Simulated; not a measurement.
# Si10Cd5, r2SCAN: a self-consistent calculation at fixed positions

Program: an electronic-structure code (development build), plane waves with its own PAW datasets. The cell is a known structure type with other elements put in, then strained and with its atoms displaced. It was generated, and needn't be a real material.

## Input

Lengths are in Å, energies in eV and positions fractional. Keys for the starting density, mixing and convergence are left out.

```yaml
crystal:
  lattice:
    - [3.344593, 0.003136, 0.01323]
    - [-1.66958, 2.945636, 0.008261]
    - [-1.564751, 1.119292, 26.630465]
  atoms:
    - { symbol: Si, position: [0.342886, 0.625031, 0.049264] }
    - { symbol: Si, position: [0.650709, 0.361244, 0.953565] }
    - { symbol: Cd, position: [0.995541, 0.997784, 0.000918] }
    - { symbol: Si, position: [0.060931, 0.886732, 0.249665] }
    - { symbol: Si, position: [0.920905, 0.107014, 0.750122] }
    - { symbol: Si, position: [0.754659, 0.181332, 0.350872] }
    - { symbol: Si, position: [0.192296, 0.794701, 0.650187] }
    - { symbol: Cd, position: [0.42976, 0.476216, 0.402946] }
    - { symbol: Cd, position: [0.537132, 0.467665, 0.601371] }
    - { symbol: Si, position: [0.141187, 0.857472, 0.448469] }
    - { symbol: Si, position: [0.838648, 0.164094, 0.548032] }
    - { symbol: Si, position: [0.729248, 0.278949, 0.144612] }
    - { symbol: Si, position: [0.291842, 0.749911, 0.853521] }
    - { symbol: Cd, position: [0.398284, 0.629678, 0.20636] }
    - { symbol: Cd, position: [0.565885, 0.372239, 0.7973] }
kpoints:
  mp_grid: { grid: [6, 6, 1], shift: [0.0, 0.5, 0.5] }
magnetization:
  spin_polarized: false
scf:
  occupations: { method: fermi_dirac }
  lower_state_search: "off"
hamiltonian:
  pseudopotentials: { kind: paw }
  xc: r2scan
basis:
  ecutwfc: 500
```

## Result

- Free energy: -47704.6955 eV per cell, -3180.3130 eV per atom (its zero depends on the PAW datasets)
- Energy extrapolated to zero smearing: -47704.5925 eV per cell
- Valence electrons: 140
- k-points at the start of the run: 18
- Spin: not polarised

Electrons near each atom are the smooth valence density's integral over a sphere (radii in Å: Si 1.40, Cd 1.40). The spheres may overlap, only waves up to 11 Å⁻¹ are summed, and the values aren't ionic charges.

| Atom | Electrons |
|---|---|
| Si 1 | 3.52 |
| Si 2 | 3.54 |
| Cd 3 | 19.82 |
| Si 4 | 3.75 |
| Si 5 | 3.56 |
| Si 6 | 3.37 |
| Si 7 | 3.47 |
| Cd 8 | 19.80 |
| Cd 9 | 19.67 |
| Si 10 | 3.67 |
| Si 11 | 3.32 |
| Si 12 | 3.11 |
| Si 13 | 3.25 |
| Cd 14 | 19.66 |
| Cd 15 | 19.67 |

Long-wave Fourier components of the smooth valence density, as its integral over the cell times exp(-iG·r), in electrons:

| h k l | d, Å | Re | Im |
|---|---|---|---|
| 0 0 1 | 26.631 | -0.99 | 0.09 |
| 0 0 2 | 13.315 | -0.32 | 0.20 |
| 0 0 3 | 8.877 | 1.86 | -0.22 |
| 0 0 4 | 6.658 | 4.27 | 0.43 |
| 0 0 5 | 5.326 | 85.8 | -4.89 |
| 0 0 6 | 4.438 | -6.12 | 1.31 |
| 0 0 7 | 3.804 | -1.75 | 1.11 |
| 0 0 8 | 3.329 | 4.15 | 0.23 |
| 0 0 9 | 2.959 | 7.47 | 0.62 |
| 0 1 0 | 2.944 | -29.3 | -4.37 |
| 0 1 1 | 2.941 | 44.5 | 3.45 |
| 0 1 -1 | 2.911 | 8.35 | 4.06 |
| 1 0 0 | 2.910 | -32.4 | -4.57 |
| 1 -1 -1 | 2.905 | -33.5 | -0.96 |

This state isn't known to be the ground state.
